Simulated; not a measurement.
# Tl2Si2O8Ag4, r2SCAN: a self-consistent calculation at fixed positions

Program: an electronic-structure code (development build), plane waves with its own PAW datasets. The cell is a known structure type with other elements put in, at an estimated volume. It was generated, and needn't be a real material.

## Input

Lengths are in Å, energies in eV and positions fractional. Keys for the starting density, mixing and convergence are left out.

```yaml
crystal:
  lattice:
    - [7.26937, 0.0, 0.0]
    - [0.0, 5.730159, 0.0]
    - [0.04319, 0.0, 5.649931]
  atoms:
    - { symbol: Tl, position: [0.0, 0.192, 0.001] }
    - { symbol: Tl, position: [0.5, 0.808, 0.501] }
    - { symbol: Si, position: [0.252, 0.698, 0.022] }
    - { symbol: Si, position: [0.752, 0.302, 0.522] }
    - { symbol: O, position: [0.712, 0.587, 0.429] }
    - { symbol: O, position: [0.212, 0.413, 0.929] }
    - { symbol: Ag, position: [0.5, 0.198, 0.001] }
    - { symbol: Ag, position: [0.0, 0.802, 0.501] }
    - { symbol: O, position: [0.299, 0.705, 0.303] }
    - { symbol: O, position: [0.799, 0.295, 0.803] }
    - { symbol: Ag, position: [0.75, 0.7, 0.0] }
    - { symbol: Ag, position: [0.25, 0.3, 0.5] }
    - { symbol: O, position: [0.95, 0.212, 0.352] }
    - { symbol: O, position: [0.45, 0.788, 0.852] }
    - { symbol: O, position: [0.566, 0.15, 0.44] }
    - { symbol: O, position: [0.066, 0.85, 0.94] }
kpoints:
  mp_grid: { grid: [3, 3, 3], shift: [0.0, 0.5, 0.0] }
magnetization:
  spin_polarized: false
scf:
  occupations: { method: cold, width: 0.0125 }
  lower_state_search: "off"
hamiltonian:
  pseudopotentials: { kind: paw }
  xc: r2scan
basis:
  ecutwfc: 500
```

## Result

- Free energy: -59155.4014 eV per cell, -3697.2126 eV per atom (its zero depends on the PAW datasets)
- Energy extrapolated to zero smearing: -59155.4014 eV per cell
- Valence electrons: 158
- k-points at the start of the run: 10
- Spin: not polarised

Electrons near each atom are the smooth valence density's integral over a sphere (radii in Å: Tl 1.40, Si 1.40, O 0.95, Ag 1.40). The spheres may overlap, only waves up to 11 Å⁻¹ are summed, and the values aren't ionic charges.

| Atom | Electrons |
|---|---|
| Tl 1 | 11.84 |
| Tl 2 | 11.84 |
| Si 3 | 5.98 |
| Si 4 | 5.98 |
| O 5 | 5.78 |
| O 6 | 5.78 |
| Ag 7 | 17.84 |
| Ag 8 | 17.84 |
| O 9 | 5.90 |
| O 10 | 5.90 |
| Ag 11 | 17.86 |
| Ag 12 | 17.86 |
| O 13 | 5.76 |
| O 14 | 5.76 |
| O 15 | 5.81 |
| O 16 | 5.81 |

Long-wave Fourier components of the smooth valence density, as its integral over the cell times exp(-iG·r), in electrons:

| h k l | d, Å | Re | Im |
|---|---|---|---|
| 0 1 0 | 5.730 | 2.79 | 0.00 |
| 1 1 0 | 4.500 | -14.9 | 5.59 |
| 1 -1 0 | 4.500 | 14.9 | -5.59 |
| 1 0 1 | 4.478 | -7.58 | 14.9 |
| 1 0 -1 | 4.444 | -4.74 | 15.5 |
| 0 1 1 | 4.023 | 0.72 | -7.39 |
| 0 1 -1 | 4.023 | -0.72 | -7.39 |
| 2 0 0 | 3.635 | 11.3 | -0.27 |
| 1 1 1 | 3.528 | -1.25 | -5.34 |
| 1 -1 1 | 3.528 | -1.25 | -5.34 |
| 1 1 -1 | 3.512 | -2.30 | -2.36 |
| 1 -1 -1 | 3.512 | -2.30 | -2.36 |
| 2 1 0 | 3.069 | 36.3 | -0.61 |
| 2 -1 0 | 3.069 | 36.3 | -0.61 |

This state isn't known to be the ground state.
